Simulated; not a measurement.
# C3B4Li4, a composed functional: a self-consistent calculation at fixed positions

Program: an electronic-structure code (development build), plane waves with its own PAW datasets. The cell is a crystal's, with a point defect. It was generated, and needn't be a real material.

## Input

Lengths are in Å, energies in eV and positions fractional. Keys for the starting density, mixing and convergence are left out.

```yaml
crystal:
  lattice:
    - [4.117276, 0.013525, 0.021068]
    - [0.013525, 4.194297, -0.03078]
    - [0.036169, -0.052842, 7.197574]
  atoms:
    - { symbol: C, position: [0.992741, 0.480603, 0.215505] }
    - { symbol: C, position: [0.495477, 0.990625, 0.774161] }
    - { symbol: B, position: [0.253461, 0.496934, 0.063462] }
    - { symbol: B, position: [0.493394, 0.767055, 0.932976] }
    - { symbol: B, position: [0.773527, 0.491122, 0.03691] }
    - { symbol: B, position: [0.519968, 0.242235, 0.975236] }
    - { symbol: Li, position: [0.97897, 0.008319, 0.501704] }
    - { symbol: Li, position: [0.504823, 0.507483, 0.486727] }
    - { symbol: Li, position: [0.498872, 0.997103, 0.216033] }
    - { symbol: Li, position: [0.023931, 0.484567, 0.781806] }
    - { symbol: C, position: [0.942803, 0.943169, 0.9519] }
kpoints:
  mp_grid: { grid: [5, 4, 3], shift: [0.5, 0.0, 0.5] }
magnetization:
  spin_polarized: false
scf:
  occupations: { method: fermi_dirac }
  lower_state_search: "off"
hamiltonian:
  pseudopotentials: { kind: paw }
  xc: { exchange: { pbe: 0.42, rpw86: 0.58 }, correlation: pbe }
total_charge: -1
basis:
  ecutwfc: 420
```

## Result

- Free energy: -2195.6518 eV per cell, -199.6047 eV per atom (its zero depends on the PAW datasets)
- Energy extrapolated to zero smearing: -2195.5951 eV per cell
- Valence electrons: 37
- k-points at the start of the run: 31
- Spin: not polarised

Electrons near each atom are the smooth valence density's integral over a sphere (radii in Å: C 1.06, B 1.15, Li 1.40). The spheres may overlap, only waves up to 11 Å⁻¹ are summed, and the values aren't ionic charges.

| Atom | Electrons |
|---|---|
| C 1 | 3.91 |
| C 2 | 3.80 |
| B 3 | 3.58 |
| B 4 | 3.54 |
| B 5 | 3.61 |
| B 6 | 3.53 |
| Li 7 | 2.55 |
| Li 8 | 2.48 |
| Li 9 | 2.97 |
| Li 10 | 3.01 |
| C 11 | 3.37 |

Long-wave Fourier components of the smooth valence density, as its integral over the cell times exp(-iG·r), in electrons:

| h k l | d, Å | Re | Im |
|---|---|---|---|
| 0 0 1 | 7.197 | 10.7 | 0.76 |
| 0 1 0 | 4.194 | -0.81 | 0.43 |
| 1 0 0 | 4.117 | -0.84 | 1.23 |
| 0 1 -1 | 3.647 | 0.15 | -3.32 |
| 0 1 1 | 3.600 | -1.94 | 4.17 |
| 0 0 2 | 3.598 | 2.88 | 1.21 |
| 1 0 1 | 3.589 | -0.64 | -1.04 |
| 1 0 -1 | 3.558 | -0.53 | 2.37 |
| 1 1 0 | 2.948 | -3.06 | 0.96 |
| 1 -1 0 | 2.928 | -3.08 | 1.03 |
| 0 1 -2 | 2.751 | 0.74 | -1.76 |
| 1 1 -1 | 2.731 | -3.16 | 0.90 |
| 1 -1 1 | 2.729 | -3.80 | 0.04 |
| 1 1 1 | 2.725 | -3.60 | 1.55 |

This state isn't known to be the ground state.
